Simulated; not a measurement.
# K3Sn4O9, PBE: a self-consistent calculation at fixed positions

Program: an electronic-structure code (development build), plane waves with its own PAW datasets. The cell is a known structure type with other elements put in, at an estimated volume. It was generated, and needn't be a real material.

## Input

Lengths are in Å, energies in eV and positions fractional. Keys for the starting density, mixing and convergence are left out.

```yaml
crystal:
  lattice:
    - [3.084939, 5.343268, 0.0]
    - [-3.084939, 5.343268, 0.0]
    - [0.0, -3.562179, 8.476064]
  atoms:
    - { symbol: K, position: [0.0, 0.0, 0.0] }
    - { symbol: K, position: [0.1628, 0.1628, 0.4884] }
    - { symbol: K, position: [0.5771, 0.5771, 0.7313] }
    - { symbol: Sn, position: [0.4251, 0.4251, 0.2753] }
    - { symbol: Sn, position: [0.8658, 0.8658, 0.5974] }
    - { symbol: Sn, position: [0.7382, 0.7382, 0.2146] }
    - { symbol: Sn, position: [0.3015, 0.3015, 0.9045] }
    - { symbol: O, position: [0.142, 0.019, 0.744] }
    - { symbol: O, position: [0.583, 0.142, 0.744] }
    - { symbol: O, position: [0.019, 0.583, 0.744] }
    - { symbol: O, position: [0.125, 0.573, 0.411] }
    - { symbol: O, position: [0.713, 0.125, 0.411] }
    - { symbol: O, position: [0.573, 0.713, 0.411] }
    - { symbol: O, position: [0.038, 0.435, 0.084] }
    - { symbol: O, position: [0.611, 0.038, 0.084] }
    - { symbol: O, position: [0.435, 0.611, 0.084] }
kpoints:
  mp_grid: { grid: [4, 4, 2], shift: [0.0, 0.0, 0.0] }
magnetization:
  spin_polarized: false
scf:
  occupations: { method: fermi_dirac }
  lower_state_search: "off"
hamiltonian:
  pseudopotentials: { kind: paw }
  xc: pbe
basis:
  ecutwfc: 420
```

## Result

- Free energy: -33816.0350 eV per cell, -2113.5022 eV per atom (its zero depends on the PAW datasets)
- Energy extrapolated to zero smearing: -33816.0016 eV per cell
- Valence electrons: 137
- k-points at the start of the run: 20
- Spin: not polarised

Electrons near each atom are the smooth valence density's integral over a sphere (radii in Å: K 1.40, Sn 1.40, O 0.95). The spheres may overlap, only waves up to 11 Å⁻¹ are summed, and the values aren't ionic charges.

| Atom | Electrons |
|---|---|
| K 1 | 7.90 |
| K 2 | 7.88 |
| K 3 | 7.85 |
| Sn 4 | 12.02 |
| Sn 5 | 12.03 |
| Sn 6 | 12.02 |
| Sn 7 | 11.94 |
| O 8 | 5.54 |
| O 9 | 5.55 |
| O 10 | 5.55 |
| O 11 | 5.53 |
| O 12 | 5.53 |
| O 13 | 5.53 |
| O 14 | 5.53 |
| O 15 | 5.53 |
| O 16 | 5.53 |

Long-wave Fourier components of the smooth valence density, as its integral over the cell times exp(-iG·r), in electrons:

| h k l | d, Å | Re | Im |
|---|---|---|---|
| 0 0 1 | 8.476 | -0.46 | -3.31 |
| 0 1 0 | 5.229 | -4.36 | 2.76 |
| 1 0 0 | 5.229 | -4.36 | 2.76 |
| 1 1 -1 | 5.229 | -4.36 | -2.76 |
| 0 1 -1 | 4.926 | -12.4 | -23.1 |
| 1 0 -1 | 4.926 | -12.4 | -23.1 |
| 1 1 0 | 4.926 | -12.4 | 23.1 |
| 0 0 2 | 4.238 | -6.22 | -2.57 |
| 0 1 1 | 4.090 | 2.53 | 3.86 |
| 1 0 1 | 4.090 | 2.53 | 3.86 |
| 1 1 -2 | 4.090 | 2.53 | -3.86 |
| 0 1 -2 | 3.684 | -0.76 | -1.19 |
| 1 0 -2 | 3.684 | -0.76 | -1.19 |
| 1 1 1 | 3.684 | -0.76 | 1.19 |

This state isn't known to be the ground state.
